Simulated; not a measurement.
# Sb4Ca4Pd4, PBE: a self-consistent calculation at fixed positions

Program: an electronic-structure code (development build), plane waves with its own PAW datasets. The cell is a known structure type with other elements put in, then strained and with its atoms displaced. It was generated, and needn't be a real material.

## Input

Lengths are in Å, energies in eV and positions fractional. Keys for the starting density, mixing and convergence are left out.

```yaml
crystal:
  lattice:
    - [7.527569, -0.113174, -0.089964]
    - [-0.071482, 4.833786, -0.007435]
    - [-0.097379, -0.012741, 8.029874]
  atoms:
    - { symbol: Sb, position: [0.285518, 0.241357, 0.39592] }
    - { symbol: Sb, position: [0.228474, 0.741373, 0.902774] }
    - { symbol: Sb, position: [0.811346, 0.232698, 0.109088] }
    - { symbol: Sb, position: [0.774903, 0.651985, 0.577848] }
    - { symbol: Ca, position: [0.990511, 0.302163, 0.709252] }
    - { symbol: Ca, position: [0.521617, 0.682232, 0.23062] }
    - { symbol: Ca, position: [0.46649, 0.198319, 0.806503] }
    - { symbol: Ca, position: [0.033479, 0.733263, 0.289896] }
    - { symbol: Pd, position: [0.15579, 0.230673, 0.074274] }
    - { symbol: Pd, position: [0.310715, 0.767337, 0.580434] }
    - { symbol: Pd, position: [0.666203, 0.275002, 0.43179] }
    - { symbol: Pd, position: [0.81223, 0.749491, 0.937871] }
kpoints:
  mp_grid: { grid: [3, 4, 3], shift: [0.0, 0.5, 0.0] }
magnetization:
  spin_polarized: false
scf:
  occupations: { method: methfessel_paxton, width: 0.1064 }
  lower_state_search: "off"
hamiltonian:
  pseudopotentials: { kind: paw }
  xc: pbe
basis:
  ecutwfc: 420
```

## Result

- Free energy: -61104.6647 eV per cell, -5092.0554 eV per atom (its zero depends on the PAW datasets)
- Energy extrapolated to zero smearing: -61104.6656 eV per cell
- Valence electrons: 172
- k-points at the start of the run: 18
- Spin: not polarised

Electrons near each atom are the smooth valence density's integral over a sphere (radii in Å: Sb 1.40, Ca 1.40, Pd 1.40). The spheres may overlap, only waves up to 11 Å⁻¹ are summed, and the values aren't ionic charges.

| Atom | Electrons |
|---|---|
| Sb 1 | 13.18 |
| Sb 2 | 13.18 |
| Sb 3 | 13.18 |
| Sb 4 | 13.40 |
| Ca 5 | 8.57 |
| Ca 6 | 8.46 |
| Ca 7 | 8.42 |
| Ca 8 | 8.49 |
| Pd 9 | 17.32 |
| Pd 10 | 17.24 |
| Pd 11 | 17.46 |
| Pd 12 | 17.17 |

Long-wave Fourier components of the smooth valence density, as its integral over the cell times exp(-iG·r), in electrons:

| h k l | d, Å | Re | Im |
|---|---|---|---|
| 0 0 1 | 8.028 | -0.90 | -3.21 |
| 1 0 0 | 7.523 | 7.23 | -2.14 |
| 1 0 -1 | 5.557 | 20.5 | -0.44 |
| 1 0 1 | 5.425 | 26.5 | -0.30 |
| 0 1 0 | 4.832 | -8.56 | -1.72 |
| 0 1 -1 | 4.147 | 32.1 | 0.79 |
| 0 1 1 | 4.133 | -14.1 | 0.64 |
| 1 -1 0 | 4.122 | -3.01 | -11.8 |
| 0 0 2 | 4.014 | 25.8 | 1.11 |
| 1 1 0 | 4.012 | -0.14 | -9.89 |
| 2 0 0 | 3.762 | -43.3 | 5.84 |
| 1 -1 -1 | 3.682 | 9.91 | 25.4 |
| 1 -1 1 | 3.652 | 18.6 | 5.43 |
| 1 1 -1 | 3.612 | -11.1 | 6.73 |

This state isn't known to be the ground state.
